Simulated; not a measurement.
# Ag2O4BSi, a composed functional: a self-consistent calculation at fixed positions

Program: an electronic-structure code (development build), plane waves with its own PAW datasets. The cell is a crystal's, with a point defect. It was generated, and needn't be a real material.

## Input

Lengths are in Å, energies in eV and positions fractional. Keys for the starting density, mixing and convergence are left out.

```yaml
crystal:
  lattice:
    - [2.814784, -0.04118, -0.019101]
    - [-1.443055, 2.455853, 0.110162]
    - [-0.080593, 0.490176, 11.955287]
  atoms:
    - { symbol: Ag, position: [0.294269, 0.682538, 0.260842] }
    - { symbol: Ag, position: [0.720392, 0.344693, 0.748825] }
    - { symbol: O, position: [0.379137, 0.664806, 0.075068] }
    - { symbol: O, position: [0.652404, 0.302538, 0.580046] }
    - { symbol: O, position: [0.359627, 0.690414, 0.415166] }
    - { symbol: O, position: [0.730065, 0.399862, 0.93971] }
    - { symbol: B, position: [0.072005, 0.063465, 0.01505] }
    - { symbol: Si, position: [0.893768, 0.980804, 0.498014] }
kpoints:
  mp_grid: { grid: [7, 7, 2], shift: [0.5, 0.5, 0.5] }
magnetization:
  spin_polarized: false
scf:
  occupations: { method: gaussian, width: 0.0254 }
  lower_state_search: "off"
hamiltonian:
  pseudopotentials: { kind: paw }
  xc:
    exchange: { pbe: { weight: 1.0, kappa: 0.927, mu: 0.2586 } }
    correlation: pbe
total_charge: -1
basis:
  ecutwfc: 420
```

## Result

- Free energy: -18310.5252 eV per cell, -2288.8156 eV per atom (its zero depends on the PAW datasets)
- Energy extrapolated to zero smearing: -18310.5245 eV per cell
- Valence electrons: 70
- k-points at the start of the run: 49
- Spin: not polarised

Electrons near each atom are the smooth valence density's integral over a sphere (radii in Å: Ag 1.40, O 0.95, B 1.15, Si 1.40). The spheres may overlap, only waves up to 11 Å⁻¹ are summed, and the values aren't ionic charges.

| Atom | Electrons |
|---|---|
| Ag 1 | 18.69 |
| Ag 2 | 18.40 |
| O 3 | 5.74 |
| O 4 | 5.92 |
| O 5 | 6.03 |
| O 6 | 5.68 |
| B 7 | 2.90 |
| Si 8 | 5.66 |

Long-wave Fourier components of the smooth valence density, as its integral over the cell times exp(-iG·r), in electrons:

| h k l | d, Å | Re | Im |
|---|---|---|---|
| 0 0 1 | 11.924 | -1.68 | -0.90 |
| 0 0 2 | 5.962 | -15.8 | 1.21 |
| 0 0 3 | 3.975 | 5.91 | -1.21 |
| 0 0 4 | 2.981 | 21.6 | -3.33 |
| 1 -1 0 | 2.465 | -21.4 | 0.16 |
| 1 -1 -1 | 2.439 | -18.3 | -0.63 |
| 0 1 0 | 2.428 | -16.7 | 1.60 |
| 0 1 1 | 2.419 | 22.3 | -1.78 |
| 1 0 0 | 2.405 | -11.6 | 1.45 |
| 1 -1 1 | 2.390 | 22.0 | -0.57 |
| 0 0 5 | 2.385 | -1.36 | 1.61 |
| 1 0 1 | 2.372 | -23.8 | 3.15 |
| 1 0 -1 | 2.344 | 26.7 | -1.01 |
| 0 1 -1 | 2.342 | -24.9 | 1.76 |

This state isn't known to be the ground state.
